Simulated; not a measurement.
# AlHf4O8, PBE: a self-consistent calculation at fixed positions

Program: an electronic-structure code (development build), plane waves with its own PAW datasets. The cell is a crystal's, with a point defect. It was generated, and needn't be a real material.

## Input

Lengths are in Å, energies in eV and positions fractional. Keys for the starting density, mixing and convergence are left out.

```yaml
crystal:
  lattice:
    - [-0.15282, 4.345167, 4.385996]
    - [4.24088, -0.133726, 4.366903]
    - [4.198051, 4.283245, -0.090897]
  atoms:
    - { symbol: Al, position: [0.997393, 0.990428, 0.010815] }
    - { symbol: Hf, position: [0.615266, 0.617564, 0.640502] }
    - { symbol: Hf, position: [0.125842, 0.640581, 0.604067] }
    - { symbol: Hf, position: [0.635567, 0.608502, 0.132026] }
    - { symbol: Hf, position: [0.62338, 0.12949, 0.639517] }
    - { symbol: O, position: [0.366303, 0.384833, 0.380633] }
    - { symbol: O, position: [0.366352, 0.891043, 0.868889] }
    - { symbol: O, position: [0.368056, 0.378107, 0.870455] }
    - { symbol: O, position: [0.892997, 0.386823, 0.875306] }
    - { symbol: O, position: [0.886459, 0.391286, 0.366572] }
    - { symbol: O, position: [0.886125, 0.853551, 0.862611] }
    - { symbol: O, position: [0.374229, 0.865464, 0.366766] }
    - { symbol: O, position: [0.876355, 0.880178, 0.387496] }
kpoints:
  mp_grid: { grid: [4, 4, 4], shift: [0.5, 0.5, 0.0] }
magnetization:
  spin_polarized: false
scf:
  occupations: { method: fermi_dirac }
hamiltonian:
  pseudopotentials: { kind: paw }
  xc: pbe
total_charge: 2
basis:
  ecutwfc: 420
```

## Result

- Free energy: -68006.7624 eV per cell, -5231.2894 eV per atom (its zero depends on the PAW datasets)
- Energy extrapolated to zero smearing: -68006.7125 eV per cell
- Valence electrons: 153
- k-points at the start of the run: 32
- Spin: not polarised

Electrons near each atom are the smooth valence density's integral over a sphere (radii in Å: Al 1.40, Hf 1.40, O 0.95). The spheres may overlap, only waves up to 11 Å⁻¹ are summed, and the values aren't ionic charges.

| Atom | Electrons |
|---|---|
| Al 1 | 2.55 |
| Hf 2 | 24.11 |
| Hf 3 | 24.42 |
| Hf 4 | 24.22 |
| Hf 5 | 24.11 |
| O 6 | 5.63 |
| O 7 | 5.73 |
| O 8 | 5.64 |
| O 9 | 5.75 |
| O 10 | 5.59 |
| O 11 | 5.81 |
| O 12 | 5.64 |
| O 13 | 5.79 |

Long-wave Fourier components of the smooth valence density, as its integral over the cell times exp(-iG·r), in electrons:

| h k l | d, Å | Re | Im |
|---|---|---|---|
| 1 0 0 | 5.132 | -28.2 | 29.0 |
| 0 1 0 | 5.100 | -32.1 | 30.7 |
| 0 0 1 | 5.032 | -29.8 | 31.2 |
| 1 1 1 | 4.894 | -32.9 | -31.0 |
| 1 1 0 | 4.420 | 4.59 | 0.17 |
| 1 0 1 | 4.377 | -1.21 | -0.26 |
| 0 1 1 | 4.292 | 1.54 | -0.24 |
| 0 1 -1 | 3.137 | 0.14 | -6.08 |
| 1 -1 0 | 3.136 | 0.46 | -5.60 |
| 1 0 -1 | 3.120 | 0.43 | 6.54 |
| 2 1 1 | 3.084 | 0.33 | -5.43 |
| 1 2 1 | 3.040 | 0.94 | -0.55 |
| 1 1 2 | 2.997 | 0.13 | 1.28 |
| 1 -1 1 | 2.677 | 23.1 | -22.1 |

This state isn't known to be the ground state.
